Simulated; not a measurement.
# O3LaV, r2SCANh: a self-consistent calculation at fixed positions

Program: an electronic-structure code (development build), plane waves with its own PAW datasets. The cell is strained, with displaced atoms. It was generated, and needn't be a real material.

## Input

Lengths are in Å, energies in eV and positions fractional. Keys for the starting density, mixing and convergence are left out.

```yaml
crystal:
  lattice:
    - [3.783519, 0.096338, 0.016835]
    - [0.096338, 3.967761, 0.024095]
    - [0.016835, 0.024095, 4.023734]
  atoms:
    - { symbol: O, position: [0.489051, 0.500013, 0.912119] }
    - { symbol: O, position: [0.934781, 0.429759, 0.483417] }
    - { symbol: O, position: [0.507515, 0.024681, 0.518714] }
    - { symbol: La, position: [0.010217, 0.993572, 0.010319] }
    - { symbol: V, position: [0.475937, 0.469182, 0.463905], spin: 2.0 }
kpoints:
  mp_grid: { grid: [3, 3, 3], shift: [0, 0, 0] }
magnetization:
  spin_polarized: true
scf:
  occupations: { method: fermi_dirac }
hamiltonian:
  pseudopotentials: { kind: paw }
  xc: r2scanh
basis:
  ecutwfc: 500
```

## Result

The hybrid ran on the mesh above. Its free energy and density were then corrected to a 5×5×5 mesh, by adding the change that an r2SCAN run showed between the two meshes.

- Free energy: -10892.7815 eV per cell, -2178.5563 eV per atom (its zero depends on the PAW datasets)
- Valence electrons: 42
- k-points at the start of the run: 14
- Spin: collinear
- Total spin moment of the cell: about 2.0 μB

Electrons near each atom are the smooth valence density's integral over a sphere (radii in Å: O 0.95, La 1.40, V 1.40). The spheres may overlap, only waves up to 11 Å⁻¹ are summed, and the values aren't ionic charges. The spin moments are the program's own, from other spheres that don't overlap.

| Atom | Electrons | Spin moment, μB |
|---|---|---|
| O 1 | 5.79 | 0.02 |
| O 2 | 5.86 | 0.01 |
| O 3 | 5.81 | 0.01 |
| La 4 | 8.06 | 0.05 |
| V 5 | 13.92 | 1.24 |

Long-wave Fourier components of the smooth valence density, as the integral over the cell of the density times exp(-iG·r), in electrons:

| h k l | d, Å | Re | Im |
|---|---|---|---|
| 0 0 1 | 4.023 | -9.60 | 0.21 |
| 0 1 0 | 3.964 | -8.55 | -4.68 |
| 1 0 0 | 3.780 | -9.44 | 0.13 |
| 0 1 1 | 2.840 | 6.68 | 4.38 |
| 0 1 -1 | 2.807 | 7.39 | 4.01 |
| 1 1 0 | 2.806 | 8.13 | 0.46 |
| 1 0 1 | 2.766 | 7.62 | -2.94 |
| 1 0 -1 | 2.744 | 7.54 | 0.42 |
| 1 -1 0 | 2.670 | 6.63 | -0.67 |
| 1 1 1 | 2.317 | 5.28 | 0.14 |
| 1 1 -1 | 2.286 | 5.15 | -0.19 |
| 1 -1 -1 | 2.227 | 5.80 | 0.33 |
| 1 -1 1 | 2.223 | 5.52 | 0.78 |
| 0 0 2 | 2.012 | 13.9 | 5.06 |

This state isn't known to be the ground state. The atoms' spin moments are those before the correction to the finer mesh. A hybrid can settle in a wrong state on a partly filled d or f shell, so these values are doubtful.
